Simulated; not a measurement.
# S2LiTi, a composed functional: a self-consistent calculation at fixed positions

Program: an electronic-structure code (development build), plane waves with its own PAW datasets. The cell is a known structure type with other elements put in, at an estimated volume. It was generated, and needn't be a real material.

## Input

Lengths are in Å, energies in eV and positions fractional. Keys for the starting density, mixing and convergence are left out.

```yaml
crystal:
  lattice:
    - [3.444409, 0.0, 0.0]
    - [-1.722204, 2.98295, 0.0]
    - [0.0, 0.0, 6.254512]
  atoms:
    - { symbol: S, position: [0.3333, 0.6667, 0.235] }
    - { symbol: S, position: [0.6667, 0.3333, 0.765] }
    - { symbol: Li, position: [0.0, 0.0, 0.5] }
    - { symbol: Ti, position: [0.0, 0.0, 0.0] }
kpoints:
  mp_grid: { grid: [6, 6, 3], shift: [0.0, 0.0, 0.5] }
magnetization:
  spin_polarized: false
scf:
  occupations: { method: fermi_dirac, width: 0.0168 }
  lower_state_search: "off"
hamiltonian:
  pseudopotentials: { kind: paw }
  xc: { exchange: slater, correlation: pbe }
basis:
  ecutwfc: 420
```

## Result

- Free energy: -4338.2137 eV per cell, -1084.5534 eV per atom (its zero depends on the PAW datasets)
- Energy extrapolated to zero smearing: -4338.2112 eV per cell
- Valence electrons: 27
- k-points at the start of the run: 34
- Spin: not polarised

Electrons near each atom are the smooth valence density's integral over a sphere (radii in Å: S 1.32, Li 1.40, Ti 1.40). The spheres may overlap, only waves up to 11 Å⁻¹ are summed, and the values aren't ionic charges.

| Atom | Electrons |
|---|---|
| S 1 | 5.36 |
| S 2 | 5.36 |
| Li 3 | 2.82 |
| Ti 4 | 11.04 |

Long-wave Fourier components of the smooth valence density, as its integral over the cell times exp(-iG·r), in electrons:

| h k l | d, Å | Re | Im |
|---|---|---|---|
| 0 0 1 | 6.255 | 8.81 | 0.00 |
| 0 0 2 | 3.127 | 3.81 | 0.00 |
| 0 1 0 | 2.983 | 6.48 | 0.00 |
| 1 0 0 | 2.983 | 6.48 | 0.00 |
| 1 -1 0 | 2.983 | 6.48 | 0.00 |
| 0 1 1 | 2.692 | 8.24 | 0.00 |
| 0 1 -1 | 2.692 | 1.06 | 0.00 |
| 1 0 1 | 2.692 | 1.06 | 0.00 |
| 1 0 -1 | 2.692 | 8.24 | 0.00 |
| 1 -1 1 | 2.692 | 8.23 | 0.00 |
| 1 -1 -1 | 2.692 | 1.06 | 0.00 |
| 0 1 2 | 2.159 | 8.19 | 0.00 |
| 0 1 -2 | 2.159 | 7.43 | 0.00 |
| 1 0 2 | 2.159 | 7.43 | 0.00 |

This state isn't known to be the ground state.
